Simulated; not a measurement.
# Rh3Ho3In3, PBE: a self-consistent calculation at fixed positions

Program: an electronic-structure code (development build), plane waves with its own PAW datasets. The cell is strained, with displaced atoms. It was generated, and needn't be a real material.

## Input

Lengths are in Å, energies in eV and positions fractional. Keys for the starting density, mixing and convergence are left out.

```yaml
crystal:
  lattice:
    - [7.611716, -0.148113, -0.112962]
    - [-3.934127, 6.517935, 0.028192]
    - [-0.058313, -0.016862, 3.993069]
  atoms:
    - { symbol: Rh, position: [0.323344, 0.647488, 0.01342], spin: 1.0 }
    - { symbol: Rh, position: [0.659295, 0.331745, 0.010545], spin: -1.0 }
    - { symbol: Ho, position: [0.411409, 0.012643, 0.512583], spin: 4.0 }
    - { symbol: Ho, position: [0.595005, 0.589968, 0.512786], spin: -4.0 }
    - { symbol: Ho, position: [0.99752, 0.408225, 0.507846], spin: 4.0 }
    - { symbol: In, position: [0.747638, 0.996019, 0.983475] }
    - { symbol: In, position: [0.257864, 0.269341, 0.988357] }
    - { symbol: In, position: [0.984625, 0.737508, 0.989884] }
    - { symbol: Rh, position: [0.002676, 0.012065, 0.512694], spin: -1.0 }
kpoints:
  mp_grid: { grid: [3, 3, 5], shift: [0.0, 0.0, 0.5] }
magnetization:
  spin_polarized: true
scf:
  occupations: { method: fermi_dirac }
hamiltonian:
  pseudopotentials: { kind: paw }
  xc: pbe
basis:
  ecutwfc: 420
```

## Result

- Free energy: -69966.0530 eV per cell, -7774.0059 eV per atom (its zero depends on the PAW datasets)
- Energy extrapolated to zero smearing: -69965.8628 eV per cell
- Valence electrons: 153
- k-points at the start of the run: 23
- Spin: collinear
- Total spin moment of the cell: about 3.7 μB

Electrons near each atom are the smooth valence density's integral over a sphere (radii in Å: Rh 1.40, Ho 1.40, In 1.40). The spheres may overlap, only waves up to 11 Å⁻¹ are summed, and the values aren't ionic charges. The spin moments are the program's own, from other spheres that don't overlap.

| Atom | Electrons | Spin moment, μB |
|---|---|---|
| Rh 1 | 16.25 | 0.01 |
| Rh 2 | 16.28 | 0.01 |
| Ho 3 | 18.85 | 3.60 |
| Ho 4 | 18.89 | -3.62 |
| Ho 5 | 18.88 | 3.63 |
| In 6 | 11.59 | 0.00 |
| In 7 | 11.67 | 0.00 |
| In 8 | 11.58 | 0.00 |
| Rh 9 | 16.33 | 0.01 |

Long-wave Fourier components of the smooth valence density, as its integral over the cell times exp(-iG·r), in electrons:

| h k l | d, Å | Re | Im |
|---|---|---|---|
| 1 -1 0 | 6.665 | 0.74 | 0.14 |
| 0 1 0 | 6.440 | -5.21 | -3.59 |
| 1 0 0 | 6.438 | -1.84 | 0.94 |
| 0 0 1 | 3.992 | -6.66 | 4.66 |
| 1 -2 0 | 3.804 | 8.76 | -13.9 |
| 2 -1 0 | 3.802 | 10.1 | 15.2 |
| 1 1 0 | 3.677 | 6.33 | -8.60 |
| 1 -1 -1 | 3.457 | -4.74 | -0.73 |
| 1 0 -1 | 3.439 | -5.34 | -1.45 |
| 0 1 -1 | 3.407 | -8.16 | -0.66 |
| 1 -1 1 | 3.393 | -4.47 | 3.35 |
| 0 1 1 | 3.378 | -7.91 | 3.83 |
| 1 0 1 | 3.348 | -6.39 | 0.71 |
| 2 -2 0 | 3.332 | 14.6 | 2.59 |

This state isn't known to be the ground state. An open f shell has many self-consistent states, and a run often ends in a higher one.
